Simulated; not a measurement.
# Si2Se4, a composed functional: a self-consistent calculation at fixed positions

Program: an electronic-structure code (development build), plane waves with its own PAW datasets. The cell is a known structure type with other elements put in, at an estimated volume. It was generated, and needn't be a real material.

## Input

Lengths are in Å, energies in eV and positions fractional. Keys for the starting density, mixing and convergence are left out.

```yaml
crystal:
  lattice:
    - [0.0, 0.0, 5.801652]
    - [5.010994, -2.958424, 2.900826]
    - [5.010994, 2.958424, -2.900826]
  atoms:
    - { symbol: Si, position: [0.25, 0.0, 0.0] }
    - { symbol: Si, position: [0.75, 0.0, 0.0] }
    - { symbol: Se, position: [0.217, 0.9, 0.334] }
    - { symbol: Se, position: [0.783, 0.1, 0.666] }
    - { symbol: Se, position: [0.283, 0.334, 0.9] }
    - { symbol: Se, position: [0.717, 0.666, 0.1] }
kpoints:
  mp_grid: { grid: [3, 2, 2], shift: [0, 0, 0] }
magnetization:
  spin_polarized: false
scf:
  occupations: { method: fermi_dirac }
hamiltonian:
  pseudopotentials: { kind: paw }
  xc:
    exchange: pbe
    correlation: pbe
    exx: { coeff: 0.428, omega: 0.11 }
basis:
  ecutwfc: 420
```

## Result

The hybrid ran on the mesh above. Its free energy and density were then corrected to a 4×4×4 mesh, by adding the change that a PBE run showed between the two meshes.

- Free energy: -23163.1661 eV per cell, -3860.5277 eV per atom (its zero depends on the PAW datasets)
- Valence electrons: 72
- k-points at the start of the run: 6
- Spin: not polarised

Electrons near each atom are the smooth valence density's integral over a sphere (radii in Å: Si 1.40, Se 1.40). The spheres may overlap, only waves up to 11 Å⁻¹ are summed, and the values aren't ionic charges.

| Atom | Electrons |
|---|---|
| Si 1 | 3.78 |
| Si 2 | 3.78 |
| Se 3 | 15.20 |
| Se 4 | 15.20 |
| Se 5 | 15.20 |
| Se 6 | 15.20 |

Long-wave Fourier components of the smooth valence density, as its integral over the cell times exp(-iG·r), in electrons:

| h k l | d, Å | Re | Im |
|---|---|---|---|
| 0 0 1 | 5.095 | 13.2 | 0.00 |
| 0 1 0 | 5.095 | 13.2 | 0.00 |
| 0 1 1 | 5.011 | 10.4 | 0.00 |
| 1 1 1 | 3.193 | -44.1 | 0.00 |
| 1 0 -2 | 3.193 | -44.1 | 0.00 |
| 1 2 0 | 3.193 | 44.1 | 0.00 |
| 1 -1 -1 | 3.193 | 44.1 | 0.00 |
| 0 1 -1 | 2.958 | -37.2 | 0.00 |
| 0 1 2 | 2.909 | -3.65 | 0.00 |
| 0 2 1 | 2.909 | -3.65 | 0.00 |
| 2 1 -1 | 2.901 | 41.3 | 0.00 |
| 1 0 1 | 2.549 | -10.7 | 0.00 |
| 1 1 -2 | 2.549 | -10.7 | 0.00 |
| 1 2 -1 | 2.549 | 10.7 | 0.00 |

This state isn't known to be the ground state.
